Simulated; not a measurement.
# Se4I4As4, PBE: a self-consistent calculation at fixed positions

Program: an electronic-structure code (development build), plane waves with its own PAW datasets. The cell matches entry 1530126 of the Crystallography Open Database, at 1.044 times its volume per atom.

## Input

Lengths are in Å, energies in eV and positions fractional. Keys for the starting density, mixing and convergence are left out.

```yaml
crystal:
  lattice:
    - [8.966728, 0.0, 0.0]
    - [0.0, 4.249533, 0.0]
    - [-0.669274, 0.0, 9.893642]
  atoms:
    - { symbol: Se, position: [0.097, 0.0389, 0.1814] }
    - { symbol: Se, position: [0.403, 0.5389, 0.3186] }
    - { symbol: Se, position: [0.903, 0.9611, 0.8186] }
    - { symbol: Se, position: [0.597, 0.4611, 0.6814] }
    - { symbol: I, position: [0.2758, 0.4894, 0.9181] }
    - { symbol: I, position: [0.2242, 0.9894, 0.5819] }
    - { symbol: I, position: [0.7242, 0.5106, 0.0819] }
    - { symbol: I, position: [0.7758, 0.0106, 0.4181] }
    - { symbol: As, position: [0.3579, 0.1378, 0.1392] }
    - { symbol: As, position: [0.1421, 0.6378, 0.3608] }
    - { symbol: As, position: [0.6421, 0.8622, 0.8608] }
    - { symbol: As, position: [0.8579, 0.3622, 0.6392] }
kpoints:
  mp_grid: { grid: [2, 4, 2], shift: [0.5, 0.0, 0.5] }
magnetization:
  spin_polarized: false
scf:
  occupations: { method: fermi_dirac }
  lower_state_search: "off"
hamiltonian:
  pseudopotentials: { kind: paw }
  xc: pbe
basis:
  ecutwfc: 420
```

## Result

- Free energy: -71354.4082 eV per cell, -5946.2007 eV per atom (its zero depends on the PAW datasets)
- Energy extrapolated to zero smearing: -71354.4080 eV per cell
- Valence electrons: 192
- k-points at the start of the run: 6
- Spin: not polarised

Electrons near each atom are the smooth valence density's integral over a sphere (radii in Å: Se 1.40, I 1.40, As 1.40). The spheres may overlap, only waves up to 11 Å⁻¹ are summed, and the values aren't ionic charges.

| Atom | Electrons |
|---|---|
| Se 1 | 14.96 |
| Se 2 | 14.96 |
| Se 3 | 14.96 |
| Se 4 | 14.96 |
| I 5 | 15.04 |
| I 6 | 15.04 |
| I 7 | 15.04 |
| I 8 | 15.04 |
| As 9 | 13.83 |
| As 10 | 13.83 |
| As 11 | 13.83 |
| As 12 | 13.83 |

Long-wave Fourier components of the smooth valence density, as the integral over the cell of the density times exp(-iG·r), in electrons:

| h k l | d, Å | Re | Im |
|---|---|---|---|
| 1 0 -1 | 6.870 | 23.3 | 0.00 |
| 1 0 1 | 6.423 | -43.3 | 0.00 |
| 0 0 2 | 4.947 | -15.9 | 0.00 |
| 2 0 0 | 4.473 | -41.8 | 0.00 |
| 0 1 1 | 3.905 | -3.14 | 0.00 |
| 0 1 -1 | 3.905 | -3.14 | 0.00 |
| 1 1 0 | 3.838 | 28.7 | 0.00 |
| 1 -1 0 | 3.838 | 28.7 | 0.00 |
| 1 1 -1 | 3.614 | -29.3 | 0.00 |
| 1 -1 -1 | 3.614 | 29.3 | 0.00 |
| 1 1 1 | 3.544 | -14.8 | 0.00 |
| 1 -1 1 | 3.544 | 14.8 | 0.00 |
| 2 0 -2 | 3.435 | -26.4 | 0.00 |
| 0 1 2 | 3.224 | -36.6 | 0.00 |

This state isn't known to be the ground state.
